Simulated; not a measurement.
# Be2Fe4, a composed functional: a self-consistent calculation at fixed positions

Program: an electronic-structure code (development build), plane waves with its own PAW datasets. The cell is a known structure type with other elements put in, at an estimated volume. It was generated, and needn't be a real material.

## Input

Lengths are in Å, energies in eV and positions fractional. Keys for the starting density, mixing and convergence are left out.

```yaml
crystal:
  lattice:
    - [0.0, 3.082765, 3.082765]
    - [3.082765, 0.0, 3.082765]
    - [3.082765, 3.082765, 0.0]
  atoms:
    - { symbol: Be, position: [0.0, 0.0, 0.0] }
    - { symbol: Be, position: [0.25, 0.25, 0.25] }
    - { symbol: Fe, position: [0.625, 0.625, 0.625] }
    - { symbol: Fe, position: [0.125, 0.625, 0.625] }
    - { symbol: Fe, position: [0.625, 0.625, 0.125] }
    - { symbol: Fe, position: [0.625, 0.125, 0.625] }
kpoints:
  mp_grid: { grid: [5, 5, 5], shift: [0.0, 0.0, 0.0] }
magnetization:
  spin_polarized: false
scf:
  occupations: { method: gaussian, width: 0.2296 }
  lower_state_search: "off"
hamiltonian:
  pseudopotentials: { kind: paw }
  xc: { exchange: b88, correlation: lyp }
basis:
  ecutwfc: 420
```

## Result

- Free energy: -18135.4071 eV per cell, -3022.5678 eV per atom (its zero depends on the PAW datasets)
- Energy extrapolated to zero smearing: -18135.2607 eV per cell
- Valence electrons: 68
- k-points at the start of the run: 10
- Spin: not polarised

Electrons near each atom are the smooth valence density's integral over a sphere (radii in Å: Be 1.31, Fe 1.40). The spheres may overlap, only waves up to 11 Å⁻¹ are summed, and the values aren't ionic charges.

| Atom | Electrons |
|---|---|
| Be 1 | 1.97 |
| Be 2 | 1.97 |
| Fe 3 | 16.98 |
| Fe 4 | 16.98 |
| Fe 5 | 16.98 |
| Fe 6 | 16.98 |

Long-wave Fourier components of the smooth valence density, as its integral over the cell times exp(-iG·r), in electrons:

| h k l | d, Å | Re | Im |
|---|---|---|---|
| 1 1 1 | 3.560 | -16.9 | -16.9 |
| 0 0 1 | 3.560 | -16.9 | 16.9 |
| 0 1 0 | 3.560 | -16.9 | 16.9 |
| 1 0 0 | 3.560 | -16.9 | 16.9 |
| 1 1 2 | 2.180 | 0.23 | 0.00 |
| 1 2 1 | 2.180 | 0.23 | 0.00 |
| 1 -1 0 | 2.180 | 0.23 | 0.00 |
| 2 1 1 | 2.180 | 0.23 | 0.00 |
| 0 1 -1 | 2.180 | 0.23 | 0.00 |
| 1 0 -1 | 2.180 | 0.23 | 0.00 |
| 1 2 2 | 1.859 | 11.0 | -11.0 |
| 2 1 2 | 1.859 | 11.0 | -11.0 |
| 2 2 1 | 1.859 | 11.0 | -11.0 |
| 0 1 2 | 1.859 | 11.0 | 11.0 |

This state isn't known to be the ground state.
